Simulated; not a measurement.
# Rh4O4Ge4, PBE: a self-consistent calculation at fixed positions

Program: an electronic-structure code (development build), plane waves with its own PAW datasets. The cell is disordered. It was generated, and needn't be a real material.

## Input

Lengths are in Å, energies in eV and positions fractional. Keys for the starting density, mixing and convergence are left out.

```yaml
crystal:
  lattice:
    - [4.730041, 0.651775, 0.049495]
    - [0.635579, 6.082357, 0.246613]
    - [0.939045, 0.260528, 5.554429]
  atoms:
    - { symbol: Rh, position: [0.274294, 0.990598, 0.425592] }
    - { symbol: Rh, position: [0.77942, 0.123095, 0.232086] }
    - { symbol: Rh, position: [0.666271, 0.520342, 0.9821] }
    - { symbol: Rh, position: [0.246795, 0.244204, 0.926472] }
    - { symbol: O, position: [0.084005, 0.612889, 0.827516] }
    - { symbol: O, position: [0.549843, 0.928834, 0.061901] }
    - { symbol: O, position: [0.336801, 0.341303, 0.356152] }
    - { symbol: O, position: [0.159298, 0.567617, 0.52434] }
    - { symbol: Ge, position: [0.858953, 0.017246, 0.785801] }
    - { symbol: Ge, position: [0.627868, 0.370298, 0.584645] }
    - { symbol: Ge, position: [0.186238, 0.808125, 0.058774] }
    - { symbol: Ge, position: [0.727831, 0.742927, 0.565672] }
kpoints:
  mp_grid: { grid: [4, 3, 3], shift: [0.5, 0.5, 0.5] }
magnetization:
  spin_polarized: false
scf:
  occupations: { method: fermi_dirac }
  lower_state_search: "off"
hamiltonian:
  pseudopotentials: { kind: paw }
  xc: pbe
basis:
  ecutwfc: 420
```

## Result

- Free energy: -45047.3549 eV per cell, -3753.9462 eV per atom (its zero depends on the PAW datasets)
- Energy extrapolated to zero smearing: -45047.1853 eV per cell
- Valence electrons: 148
- k-points at the start of the run: 18
- Spin: not polarised

Electrons near each atom are the smooth valence density's integral over a sphere (radii in Å: Rh 1.40, O 0.95, Ge 1.40). The spheres may overlap, only waves up to 11 Å⁻¹ are summed, and the values aren't ionic charges.

| Atom | Electrons |
|---|---|
| Rh 1 | 16.27 |
| Rh 2 | 16.44 |
| Rh 3 | 16.24 |
| Rh 4 | 16.12 |
| O 5 | 5.56 |
| O 6 | 5.63 |
| O 7 | 5.51 |
| O 8 | 5.51 |
| Ge 9 | 13.31 |
| Ge 10 | 13.22 |
| Ge 11 | 13.27 |
| Ge 12 | 13.16 |

Long-wave Fourier components of the smooth valence density, as its integral over the cell times exp(-iG·r), in electrons:

| h k l | d, Å | Re | Im |
|---|---|---|---|
| 0 1 0 | 5.932 | 11.8 | -5.37 |
| 0 0 1 | 5.535 | 7.42 | 4.93 |
| 1 0 0 | 4.575 | -4.34 | 6.36 |
| 0 1 1 | 4.179 | -5.61 | -16.4 |
| 1 1 0 | 4.096 | 11.3 | 1.44 |
| 0 1 -1 | 3.926 | 2.95 | 13.1 |
| 1 0 1 | 3.846 | -3.05 | 1.51 |
| 1 1 1 | 3.636 | -0.11 | -9.98 |
| 1 -1 0 | 3.283 | 10.5 | -13.5 |
| 1 0 -1 | 3.275 | 14.0 | -11.0 |
| 1 1 -1 | 3.031 | 9.06 | 4.51 |
| 0 2 0 | 2.966 | 7.01 | 0.04 |
| 1 -1 1 | 2.931 | 0.81 | 21.5 |
| 1 2 0 | 2.792 | 9.97 | -3.76 |

This state isn't known to be the ground state.
